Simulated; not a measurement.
# Ba2BiSbO6, PBE: a self-consistent calculation at fixed positions

Program: an electronic-structure code (development build), plane waves with its own PAW datasets. The cell is strained, with displaced atoms. It was generated, and needn't be a real material.

## Input

Lengths are in Å, energies in eV and positions fractional. Keys for the starting density, mixing and convergence are left out.

```yaml
crystal:
  lattice:
    - [0.014885, 6.024009, -0.024555]
    - [3.107974, -3.021896, 4.293034]
    - [2.99662, 3.036903, -4.179979]
  atoms:
    - { symbol: Ba, position: [0.21775, 0.726183, 0.242525] }
    - { symbol: Ba, position: [0.718304, 0.235829, 0.753164] }
    - { symbol: Bi, position: [0.994266, 0.984643, 0.997173] }
    - { symbol: Sb, position: [0.502806, 0.514773, 0.496338] }
    - { symbol: O, position: [0.308516, 0.327793, 0.737824] }
    - { symbol: O, position: [0.774966, 0.688784, 0.185317] }
    - { symbol: O, position: [0.208717, 0.252279, 0.29507] }
    - { symbol: O, position: [0.270062, 0.756954, 0.721776] }
    - { symbol: O, position: [0.768152, 0.804444, 0.742283] }
    - { symbol: O, position: [0.710434, 0.236978, 0.290044] }
kpoints:
  mp_grid: { grid: [4, 4, 4], shift: [0.0, 0.0, 0.0] }
magnetization:
  spin_polarized: false
scf:
  occupations: { method: fermi_dirac }
  lower_state_search: "off"
hamiltonian:
  pseudopotentials: { kind: paw }
  xc: pbe
basis:
  ecutwfc: 420
```

## Result

- Free energy: -34188.3129 eV per cell, -3418.8313 eV per atom (its zero depends on the PAW datasets)
- Energy extrapolated to zero smearing: -34188.3112 eV per cell
- Valence electrons: 86
- k-points at the start of the run: 36
- Spin: not polarised

Electrons near each atom are the smooth valence density's integral over a sphere (radii in Å: Ba 1.40, Bi 1.40, Sb 1.40, O 0.95). The spheres may overlap, only waves up to 11 Å⁻¹ are summed, and the values aren't ionic charges.

| Atom | Electrons |
|---|---|
| Ba 1 | 7.37 |
| Ba 2 | 7.39 |
| Bi 3 | 13.02 |
| Sb 4 | 13.74 |
| O 5 | 5.78 |
| O 6 | 5.72 |
| O 7 | 5.65 |
| O 8 | 5.71 |
| O 9 | 5.68 |
| O 10 | 5.65 |

Long-wave Fourier components of the smooth valence density, as the integral over the cell of the density times exp(-iG·r), in electrons:

| h k l | d, Å | Re | Im |
|---|---|---|---|
| 0 1 0 | 5.027 | -2.98 | 1.92 |
| 1 -1 1 | 4.923 | -2.83 | -1.81 |
| 1 0 0 | 4.885 | -1.51 | 0.89 |
| 0 0 1 | 4.869 | -2.39 | 0.72 |
| 1 0 1 | 4.298 | 20.6 | -1.30 |
| 1 -1 0 | 4.276 | 19.7 | -0.61 |
| 0 1 -1 | 4.222 | 20.5 | 1.29 |
| 0 1 1 | 3.051 | 13.3 | 5.47 |
| 1 -2 1 | 3.050 | 15.3 | 2.62 |
| 1 1 0 | 3.039 | 16.1 | 6.31 |
| 2 -1 1 | 3.012 | 14.1 | -1.90 |
| 1 -1 2 | 2.986 | 14.4 | -1.25 |
| 1 0 -1 | 2.961 | 15.1 | 6.17 |
| 1 1 1 | 2.616 | -7.30 | 2.52 |

This state isn't known to be the ground state.
